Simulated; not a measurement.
# Ti2Cl2O2, r2SCAN +U with spin-orbit coupling: a self-consistent calculation at fixed positions

Program: an electronic-structure code (development build), plane waves with its own PAW datasets. The cell is a known structure type with other elements put in, at an estimated volume. It was generated, and needn't be a real material.

## Input

Lengths are in Å, energies in eV and positions fractional. Keys for the starting density, mixing and convergence are left out.

```yaml
crystal:
  lattice:
    - [3.813969, 0.0, 0.0]
    - [0.0, 7.988147, 0.0]
    - [0.0, 0.0, 3.331674]
  atoms:
    - { symbol: Ti, position: [0.25, 0.11568, 0.75], spin: 1, spin_axis: [0.0, 0.0, 1.0] }
    - { symbol: Ti, position: [0.75, 0.88432, 0.25], spin: 1, spin_axis: [0.0, 0.0, 1.0] }
    - { symbol: Cl, position: [0.25, 0.33003, 0.25] }
    - { symbol: Cl, position: [0.75, 0.66997, 0.75] }
    - { symbol: O, position: [0.25, 0.95168, 0.25] }
    - { symbol: O, position: [0.75, 0.04832, 0.75] }
kpoints:
  mp_grid: { grid: [5, 3, 5], shift: [0.0, 0.0, 0.5] }
magnetization:
  noncollinear: true
  spin_orbit: true
scf:
  occupations: { method: fermi_dirac, width: 0.0956 }
hamiltonian:
  pseudopotentials: { kind: paw_fr }
  xc: r2scan
  hubbard:
    projectors: all-electron-ortho-atomic
    sites: [{ species: Ti, l: d, u_eff: 4.95 }]
basis:
  ecutwfc: 500
```

## Result

- Free energy: -8315.5209 eV per cell, -1385.9202 eV per atom (its zero depends on the PAW datasets)
- Energy extrapolated to zero smearing: -8315.5209 eV per cell
- Valence electrons: 50
- k-points at the start of the run: 18
- Spin: spinor wavefunctions
- Total spin moment of the cell: about (0.0, 0.0, 2.0) μB

Electrons near each atom are the smooth valence density's integral over a sphere (radii in Å: Ti 1.40, Cl 1.28, O 0.95). The spheres may overlap, only waves up to 11 Å⁻¹ are summed, and the values aren't ionic charges. The spin moments are the program's own, under a smooth weight round each atom that overlaps its neighbours', so an atom can show some of a neighbour's spin and they needn't add up to the total.

| Atom | Electrons | Spin moment (x, y, z), μB |
|---|---|---|
| Ti 1 | 11.24 | 0.00, 0.00, 0.82 |
| Ti 2 | 11.24 | 0.00, 0.00, 0.82 |
| Cl 3 | 6.33 | 0.00, 0.00, 0.03 |
| Cl 4 | 6.33 | 0.00, 0.00, 0.03 |
| O 5 | 5.88 | 0.00, 0.00, 0.12 |
| O 6 | 5.88 | 0.00, 0.00, 0.12 |

Eigenvalues of the Hubbard occupation matrices (spin and orbital together):

- Ti 1 3d: 0.06 0.08 0.09 0.09 0.10 0.19 0.19 0.20 0.24 0.99
- Ti 2 3d: 0.06 0.08 0.09 0.09 0.10 0.19 0.19 0.20 0.24 0.99

Long-wave Fourier components of the smooth valence density, as its integral over the cell times exp(-iG·r), in electrons:

| h k l | d, Å | Re | Im |
|---|---|---|---|
| 0 1 0 | 7.988 | 21.1 | 0.00 |
| 0 2 0 | 3.994 | 5.40 | 0.00 |
| 1 1 0 | 3.442 | -14.9 | 0.00 |
| 1 -1 0 | 3.442 | 14.9 | 0.00 |
| 0 1 1 | 3.075 | 5.92 | 0.00 |
| 0 1 -1 | 3.075 | -5.92 | 0.00 |
| 1 2 0 | 2.758 | -3.33 | 0.00 |
| 1 -2 0 | 2.758 | 3.33 | 0.00 |
| 0 3 0 | 2.663 | 3.62 | 0.00 |
| 0 2 1 | 2.558 | 21.5 | 0.00 |
| 0 2 -1 | 2.558 | -21.5 | 0.00 |
| 1 0 1 | 2.509 | -0.77 | 0.00 |
| 1 0 -1 | 2.509 | 0.77 | 0.00 |
| 1 1 1 | 2.394 | 3.74 | 0.00 |

This state isn't known to be the ground state.
